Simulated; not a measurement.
# Ni2TlV, r2SCAN: a self-consistent calculation at fixed positions

Program: an electronic-structure code (development build), plane waves with its own PAW datasets. The cell is a known structure type with other elements put in, then strained and with its atoms displaced. It was generated, and needn't be a real material.

## Input

Lengths are in Å, energies in eV and positions fractional. Keys for the starting density, mixing and convergence are left out.

```yaml
crystal:
  lattice:
    - [-0.048629, 3.113086, 3.129111]
    - [3.093138, -0.07596, 3.156442]
    - [3.048438, 3.095717, -0.03126]
  atoms:
    - { symbol: Ni, position: [0.26059, 0.2603, 0.242898] }
    - { symbol: Ni, position: [0.759526, 0.736862, 0.737028] }
    - { symbol: Tl, position: [0.011496, 0.997453, 0.986674] }
    - { symbol: V, position: [0.4972, 0.501745, 0.486855] }
kpoints:
  mp_grid: { grid: [5, 5, 5], shift: [0.0, 0.0, 0.5] }
magnetization:
  spin_polarized: false
scf:
  occupations: { method: fermi_dirac, width: 0.04 }
  lower_state_search: "off"
hamiltonian:
  pseudopotentials: { kind: paw }
  xc: r2scan
basis:
  ecutwfc: 500
```

## Result

- Free energy: -26065.0620 eV per cell, -6516.2655 eV per atom (its zero depends on the PAW datasets)
- Energy extrapolated to zero smearing: -26065.0529 eV per cell
- Valence electrons: 62
- k-points at the start of the run: 63
- Spin: not polarised

Electrons near each atom are the smooth valence density's integral over a sphere (radii in Å: Ni 1.38, Tl 1.40, V 1.40). The spheres may overlap, only waves up to 11 Å⁻¹ are summed, and the values aren't ionic charges.

| Atom | Electrons |
|---|---|
| Ni 1 | 17.64 |
| Ni 2 | 17.64 |
| Tl 3 | 11.50 |
| V 4 | 11.87 |

Long-wave Fourier components of the smooth valence density, as its integral over the cell times exp(-iG·r), in electrons:

| h k l | d, Å | Re | Im |
|---|---|---|---|
| 0 1 0 | 3.673 | -3.25 | 0.22 |
| 1 0 0 | 3.631 | -1.19 | -0.76 |
| 0 0 1 | 3.603 | -1.62 | -0.12 |
| 1 1 1 | 3.556 | 1.74 | -0.58 |
| 1 1 0 | 3.158 | -12.0 | 1.17 |
| 1 0 1 | 3.141 | -12.1 | 0.96 |
| 0 1 1 | 3.094 | -12.0 | -0.67 |
| 0 1 -1 | 2.248 | 34.0 | -2.16 |
| 1 -1 0 | 2.238 | 33.8 | -1.87 |
| 1 0 -1 | 2.212 | 33.3 | -3.97 |
| 1 2 1 | 2.208 | 33.1 | 1.08 |
| 2 1 1 | 2.207 | 33.3 | -0.76 |
| 1 1 2 | 2.172 | 32.6 | 3.14 |
| 1 -1 1 | 1.918 | -0.81 | -0.63 |

This state isn't known to be the ground state.
